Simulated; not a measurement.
# NaRhSe2Te8, PBE: a self-consistent calculation at fixed positions

Program: an electronic-structure code (development build), plane waves with its own PAW datasets. The cell is a known structure type with other elements put in, then strained and with its atoms displaced. It was generated, and needn't be a real material.

## Input

Lengths are in Å, energies in eV and positions fractional. Keys for the starting density, mixing and convergence are left out.

```yaml
crystal:
  lattice:
    - [5.545458, 3.566221, -0.08256]
    - [5.547782, -3.569747, -0.122977]
    - [0.590777, -0.053545, -9.704435]
  atoms:
    - { symbol: Na, position: [0.029346, 0.998477, 0.495061] }
    - { symbol: Rh, position: [0.032247, 0.983078, 0.000191] }
    - { symbol: Se, position: [0.332166, 0.354849, 0.771537] }
    - { symbol: Se, position: [0.63985, 0.655143, 0.225758] }
    - { symbol: Te, position: [0.240855, 0.245615, 0.972639] }
    - { symbol: Te, position: [0.817717, 0.752734, 0.050988] }
    - { symbol: Te, position: [0.264432, 0.272886, 0.573646] }
    - { symbol: Te, position: [0.713489, 0.716079, 0.4071] }
    - { symbol: Te, position: [0.725624, 0.254183, 0.796223] }
    - { symbol: Te, position: [0.759696, 0.29526, 0.19307] }
    - { symbol: Te, position: [0.262632, 0.76378, 0.197762] }
    - { symbol: Te, position: [0.229442, 0.736724, 0.831049] }
kpoints:
  mp_grid: { grid: [3, 3, 2], shift: [0.0, 0.0, 0.5] }
magnetization:
  spin_polarized: false
scf:
  occupations: { method: methfessel_paxton, width: 0.1553 }
  lower_state_search: "off"
hamiltonian:
  pseudopotentials: { kind: paw }
  xc: pbe
basis:
  ecutwfc: 420
```

## Result

- Free energy: -74651.3961 eV per cell, -6220.9497 eV per atom (its zero depends on the PAW datasets)
- Energy extrapolated to zero smearing: -74651.3925 eV per cell
- Valence electrons: 186
- k-points at the start of the run: 9
- Spin: not polarised

Electrons near each atom are the smooth valence density's integral over a sphere (radii in Å: Na 1.40, Rh 1.40, Se 1.40, Te 1.40). The spheres may overlap, only waves up to 11 Å⁻¹ are summed, and the values aren't ionic charges.

| Atom | Electrons |
|---|---|
| Na 1 | 8.17 |
| Rh 2 | 16.72 |
| Se 3 | 16.05 |
| Se 4 | 16.72 |
| Te 5 | 14.39 |
| Te 6 | 14.45 |
| Te 7 | 14.40 |
| Te 8 | 14.76 |
| Te 9 | 14.14 |
| Te 10 | 14.36 |
| Te 11 | 14.33 |
| Te 12 | 14.34 |

Long-wave Fourier components of the smooth valence density, as its integral over the cell times exp(-iG·r), in electrons:

| h k l | d, Å | Re | Im |
|---|---|---|---|
| 0 0 1 | 9.691 | 36.8 | -4.75 |
| 1 0 0 | 5.996 | 7.94 | -7.31 |
| 0 1 0 | 5.996 | -2.23 | 2.42 |
| 1 1 0 | 5.530 | 14.8 | -3.61 |
| 0 1 1 | 5.223 | 50.0 | 5.46 |
| 1 0 1 | 5.178 | 53.4 | -3.19 |
| 1 0 -1 | 5.024 | -25.6 | -5.13 |
| 0 1 -1 | 4.984 | -35.0 | 3.73 |
| 1 1 1 | 4.976 | -17.0 | 5.83 |
| 0 0 2 | 4.846 | -6.15 | -0.05 |
| 1 1 -1 | 4.647 | 56.6 | 4.82 |
| 0 1 2 | 3.869 | 27.8 | 0.02 |
| 1 0 2 | 3.832 | 36.6 | -13.0 |
| 1 1 2 | 3.797 | -36.6 | 5.96 |

This state isn't known to be the ground state.
